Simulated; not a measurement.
# CaMgB2O6, r2SCAN: a self-consistent calculation at fixed positions

Program: an electronic-structure code (development build), plane waves with its own PAW datasets. The cell is a known structure type with other elements put in, at an estimated volume. It was generated, and needn't be a real material.

## Input

Lengths are in Å, energies in eV and positions fractional. Keys for the starting density, mixing and convergence are left out.

```yaml
crystal:
  lattice:
    - [2.382237, 4.126154, 0.0]
    - [-2.382237, 4.126154, 0.0]
    - [0.0, -2.750766, 5.256323]
  atoms:
    - { symbol: Ca, position: [0.5, 0.5, 0.5] }
    - { symbol: Mg, position: [0.0, 0.0, 0.0] }
    - { symbol: B, position: [0.26, 0.26, 0.78] }
    - { symbol: B, position: [0.74, 0.74, 0.22] }
    - { symbol: O, position: [0.51, 0.01, 0.78] }
    - { symbol: O, position: [0.26, 0.51, 0.78] }
    - { symbol: O, position: [0.01, 0.26, 0.78] }
    - { symbol: O, position: [0.49, 0.99, 0.22] }
    - { symbol: O, position: [0.74, 0.49, 0.22] }
    - { symbol: O, position: [0.99, 0.74, 0.22] }
kpoints:
  mp_grid: { grid: [5, 5, 4], shift: [0.5, 0.5, 0.5] }
magnetization:
  spin_polarized: false
scf:
  occupations: { method: fermi_dirac }
  lower_state_search: "off"
hamiltonian:
  pseudopotentials: { kind: paw }
  xc: r2scan
basis:
  ecutwfc: 500
```

## Result

- Free energy: -7475.1340 eV per cell, -747.5134 eV per atom (its zero depends on the PAW datasets)
- Energy extrapolated to zero smearing: -7475.0383 eV per cell
- Valence electrons: 62
- k-points at the start of the run: 50
- Spin: not polarised

Electrons near each atom are the smooth valence density's integral over a sphere (radii in Å: Ca 1.40, Mg 1.40, B 1.15, O 0.95). The spheres may overlap, only waves up to 11 Å⁻¹ are summed, and the values aren't ionic charges.

| Atom | Electrons |
|---|---|
| Ca 1 | 8.56 |
| Mg 2 | 9.22 |
| B 3 | 8.27 |
| B 4 | 8.27 |
| O 5 | 6.03 |
| O 6 | 6.03 |
| O 7 | 6.03 |
| O 8 | 6.03 |
| O 9 | 6.03 |
| O 10 | 6.03 |

Long-wave Fourier components of the smooth valence density, as its integral over the cell times exp(-iG·r), in electrons:

| h k l | d, Å | Re | Im |
|---|---|---|---|
| 0 0 1 | 5.256 | 7.75 | 0.00 |
| 0 1 0 | 3.992 | 0.12 | 0.00 |
| 1 0 0 | 3.992 | 0.12 | 0.00 |
| 1 1 -1 | 3.992 | 0.12 | 0.00 |
| 0 1 -1 | 3.656 | 1.04 | 0.00 |
| 1 0 -1 | 3.656 | 1.04 | 0.00 |
| 1 1 0 | 3.656 | 1.04 | 0.00 |
| 0 1 1 | 2.850 | 23.1 | 0.00 |
| 1 0 1 | 2.850 | 23.1 | 0.00 |
| 1 1 -2 | 2.850 | 23.1 | 0.00 |
| 0 0 2 | 2.628 | -13.2 | 0.00 |
| 1 1 1 | 2.506 | -1.25 | 0.00 |
| 0 1 -2 | 2.506 | -1.25 | 0.00 |
| 1 0 -2 | 2.506 | -1.25 | 0.00 |

This state isn't known to be the ground state.
